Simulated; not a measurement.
# Ge2Cr2O8, r2SCAN: a self-consistent calculation at fixed positions

Program: an electronic-structure code (development build), plane waves with its own PAW datasets. The cell is a known structure type with other elements put in, at an estimated volume. It was generated, and needn't be a real material.

## Input

Lengths are in Å, energies in eV and positions fractional. Keys for the starting density, mixing and convergence are left out.

```yaml
crystal:
  lattice:
    - [-3.355263, 3.355263, 2.949065]
    - [3.355263, -3.355263, 2.949065]
    - [3.355263, 3.355263, -2.949065]
  atoms:
    - { symbol: Ge, position: [0.0, 0.0, 0.0] }
    - { symbol: Ge, position: [0.75, 0.25, 0.5] }
    - { symbol: Cr, position: [0.5, 0.5, 0.0] }
    - { symbol: Cr, position: [0.25, 0.75, 0.5] }
    - { symbol: O, position: [0.514, 0.332, 0.182] }
    - { symbol: O, position: [0.082, 0.4, 0.318] }
    - { symbol: O, position: [0.15, 0.332, 0.818] }
    - { symbol: O, position: [0.082, 0.764, 0.682] }
    - { symbol: O, position: [0.236, 0.918, 0.318] }
    - { symbol: O, position: [0.668, 0.486, 0.818] }
    - { symbol: O, position: [0.6, 0.918, 0.682] }
    - { symbol: O, position: [0.668, 0.85, 0.182] }
kpoints:
  mp_grid: { grid: [4, 4, 4], shift: [0.5, 0.5, 0.5] }
magnetization:
  spin_polarized: false
scf:
  occupations: { method: fermi_dirac }
  lower_state_search: "off"
hamiltonian:
  pseudopotentials: { kind: paw }
  xc: r2scan
basis:
  ecutwfc: 500
```

## Result

- Free energy: -19915.0230 eV per cell, -1659.5853 eV per atom (its zero depends on the PAW datasets)
- Energy extrapolated to zero smearing: -19915.0202 eV per cell
- Valence electrons: 104
- k-points at the start of the run: 11
- Spin: not polarised

Electrons near each atom are the smooth valence density's integral over a sphere (radii in Å: Ge 1.40, Cr 1.40, O 0.95). The spheres may overlap, only waves up to 11 Å⁻¹ are summed, and the values aren't ionic charges.

| Atom | Electrons |
|---|---|
| Ge 1 | 12.76 |
| Ge 2 | 12.76 |
| Cr 3 | 18.26 |
| Cr 4 | 18.26 |
| O 5 | 5.86 |
| O 6 | 5.86 |
| O 7 | 5.86 |
| O 8 | 5.86 |
| O 9 | 5.86 |
| O 10 | 5.86 |
| O 11 | 5.86 |
| O 12 | 5.86 |

Long-wave Fourier components of the smooth valence density, as its integral over the cell times exp(-iG·r), in electrons:

| h k l | d, Å | Re | Im |
|---|---|---|---|
| 0 1 0 | 4.430 | -1.83 | 1.83 |
| 0 1 -1 | 4.430 | -1.83 | -1.83 |
| 1 0 0 | 4.430 | -1.83 | -1.83 |
| 1 0 -1 | 4.430 | -1.83 | 1.83 |
| 1 -1 1 | 3.355 | 46.2 | 0.00 |
| 1 -1 -1 | 3.355 | 46.2 | 0.00 |
| 0 1 1 | 2.675 | -6.25 | -6.25 |
| 0 1 -2 | 2.675 | -6.25 | 6.25 |
| 1 0 1 | 2.675 | -6.25 | 6.25 |
| 1 0 -2 | 2.675 | -6.25 | -6.25 |
| 1 -2 0 | 2.675 | -6.25 | 6.25 |
| 1 -2 1 | 2.675 | -6.25 | -6.25 |
| 2 -1 0 | 2.675 | -6.25 | 6.25 |
| 2 -1 -1 | 2.675 | -6.25 | -6.25 |

This state isn't known to be the ground state.
